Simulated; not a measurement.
# Ca2Ni2Ge2H2, PBE: a self-consistent calculation at fixed positions

Program: an electronic-structure code (development build), plane waves with its own PAW datasets. The cell is a slab in vacuum. It was generated, and needn't be a real material.

## Input

Lengths are in Å, energies in eV and positions fractional. Keys for the starting density, mixing and convergence are left out.

```yaml
crystal:
  lattice:
    - [8.786857, 0.0, 0.0]
    - [-0.035689, -4.09482, 0.0]
    - [0.0, 0.0, 12.695152]
  atoms:
    - { symbol: Ca, position: [0.018746, 0.263531, 0.231978] }
    - { symbol: Ca, position: [0.169376, 0.753244, 0.021618] }
    - { symbol: Ni, position: [0.574133, 0.721258, 0.097598] }
    - { symbol: Ni, position: [0.68037, 0.297054, 0.211666] }
    - { symbol: Ge, position: [0.425031, 0.279818, 0.115852] }
    - { symbol: Ge, position: [0.749968, 0.821382, 0.162083] }
    - { symbol: H, position: [0.159272, 0.814606, 0.209331] }
    - { symbol: H, position: [0.043037, 0.233401, 0.088624] }
kpoints:
  mp_grid: { grid: [2, 5, 1], shift: [0.0, 0.0, 0.0] }
magnetization:
  spin_polarized: false
scf:
  occupations: { method: fermi_dirac }
  lower_state_search: "off"
hamiltonian:
  pseudopotentials: { kind: paw }
  xc: pbe
basis:
  ecutwfc: 420
```

## Result

- Free energy: -23930.7622 eV per cell, -2991.3453 eV per atom (its zero depends on the PAW datasets)
- Energy extrapolated to zero smearing: -23930.6871 eV per cell
- Valence electrons: 86
- k-points at the start of the run: 6
- Spin: not polarised

Electrons near each atom are the smooth valence density's integral over a sphere (radii in Å: Ca 1.40, Ni 1.38, Ge 1.40, H 0.66). The spheres may overlap, only waves up to 11 Å⁻¹ are summed, and the values aren't ionic charges.

| Atom | Electrons |
|---|---|
| Ca 1 | 8.50 |
| Ca 2 | 8.33 |
| Ni 3 | 18.39 |
| Ni 4 | 17.73 |
| Ge 5 | 12.83 |
| Ge 6 | 14.25 |
| H 7 | 0.62 |
| H 8 | 0.68 |

Long-wave Fourier components of the smooth valence density, as the integral over the cell of the density times exp(-iG·r), in electrons:

| h k l | d, Å | Re | Im |
|---|---|---|---|
| 0 0 1 | 12.695 | 47.7 | -60.5 |
| 1 0 0 | 8.787 | -20.1 | 20.9 |
| 1 0 1 | 7.225 | 6.76 | 17.6 |
| 1 0 -1 | 7.225 | -40.2 | -8.92 |
| 0 0 2 | 6.348 | -14.0 | -53.4 |
| 1 0 2 | 5.145 | 12.1 | 1.70 |
| 1 0 -2 | 5.145 | -20.2 | -44.9 |
| 2 0 0 | 4.393 | -1.99 | -24.1 |
| 0 0 3 | 4.232 | -28.9 | -10.0 |
| 2 0 1 | 4.152 | -14.1 | -9.42 |
| 2 0 -1 | 4.152 | 17.9 | -16.0 |
| 0 1 0 | 4.095 | -4.40 | -0.57 |
| 0 1 1 | 3.897 | -11.6 | 14.2 |
| 0 1 -1 | 3.897 | 7.37 | 7.70 |

This state isn't known to be the ground state. Spin polarisation was switched off, and a magnetic state may lie much lower.
